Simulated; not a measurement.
# Fe2O8Al4, LDA: a self-consistent calculation at fixed positions

Program: an electronic-structure code (development build), plane waves with its own PAW datasets. The cell is a crystal's, with a point defect. It was generated, and needn't be a real material.

## Input

Lengths are in Å, energies in eV and positions fractional. Keys for the starting density, mixing and convergence are left out.

```yaml
crystal:
  lattice:
    - [-0.005636, 4.11045, 4.118819]
    - [4.128255, -0.002775, 4.115959]
    - [4.129822, 4.109157, -0.004342]
  atoms:
    - { symbol: Fe, position: [0.131831, 0.122371, 0.128576] }
    - { symbol: O, position: [0.881982, 0.892046, 0.881323] }
    - { symbol: Al, position: [0.518508, 0.494495, 0.507283] }
    - { symbol: Al, position: [0.01289, 0.515325, 0.484351] }
    - { symbol: Al, position: [0.513648, 0.500096, 0.96133] }
    - { symbol: Al, position: [0.503531, 0.012462, 0.493736] }
    - { symbol: O, position: [0.248991, 0.266651, 0.259643] }
    - { symbol: Fe, position: [0.266346, 0.734395, 0.737873] }
    - { symbol: O, position: [0.278122, 0.245095, 0.699558] }
    - { symbol: O, position: [0.738172, 0.307656, 0.728637] }
    - { symbol: O, position: [0.702501, 0.248527, 0.276836] }
    - { symbol: O, position: [0.742913, 0.73098, 0.71409] }
    - { symbol: O, position: [0.279408, 0.707573, 0.262537] }
    - { symbol: O, position: [0.744779, 0.741688, 0.266587] }
kpoints:
  mp_grid: { grid: [4, 4, 4], shift: [0.0, 0.0, 0.5] }
magnetization:
  spin_polarized: false
scf:
  occupations: { method: fermi_dirac }
  lower_state_search: "off"
hamiltonian:
  pseudopotentials: { kind: paw }
  xc: lda
basis:
  ecutwfc: 420
```

## Result

- Free energy: -15330.7099 eV per cell, -1095.0507 eV per atom (its zero depends on the PAW datasets)
- Energy extrapolated to zero smearing: -15330.4626 eV per cell
- Valence electrons: 92
- k-points at the start of the run: 32
- Spin: not polarised

Electrons near each atom are the smooth valence density's integral over a sphere (radii in Å: Fe 1.40, O 0.95, Al 1.40). The spheres may overlap, only waves up to 11 Å⁻¹ are summed, and the values aren't ionic charges.

| Atom | Electrons |
|---|---|
| Fe 1 | 15.82 |
| O 2 | 5.36 |
| Al 3 | 3.95 |
| Al 4 | 3.52 |
| Al 5 | 3.98 |
| Al 6 | 4.01 |
| O 7 | 5.73 |
| Fe 8 | 16.63 |
| O 9 | 5.75 |
| O 10 | 5.77 |
| O 11 | 5.76 |
| O 12 | 5.73 |
| O 13 | 5.71 |
| O 14 | 5.61 |

Long-wave Fourier components of the smooth valence density, as its integral over the cell times exp(-iG·r), in electrons:

| h k l | d, Å | Re | Im |
|---|---|---|---|
| 1 0 0 | 4.762 | 4.29 | -14.8 |
| 0 0 1 | 4.760 | 3.43 | 2.26 |
| 0 1 0 | 4.758 | 5.02 | 2.49 |
| 1 1 1 | 4.753 | -5.61 | 4.28 |
| 0 1 1 | 4.132 | -7.45 | -9.48 |
| 1 1 0 | 4.120 | 8.32 | -7.57 |
| 1 0 1 | 4.111 | 8.10 | -8.63 |
| 1 0 -1 | 2.920 | 9.57 | 0.40 |
| 1 -1 0 | 2.916 | 9.46 | -0.08 |
| 1 2 1 | 2.915 | -23.2 | -2.15 |
| 1 1 2 | 2.913 | -23.6 | 3.87 |
| 0 1 -1 | 2.910 | 23.3 | 1.84 |
| 2 1 1 | 2.909 | -8.86 | 5.42 |
| 1 -1 -1 | 2.492 | 8.52 | 11.5 |

This state isn't known to be the ground state.
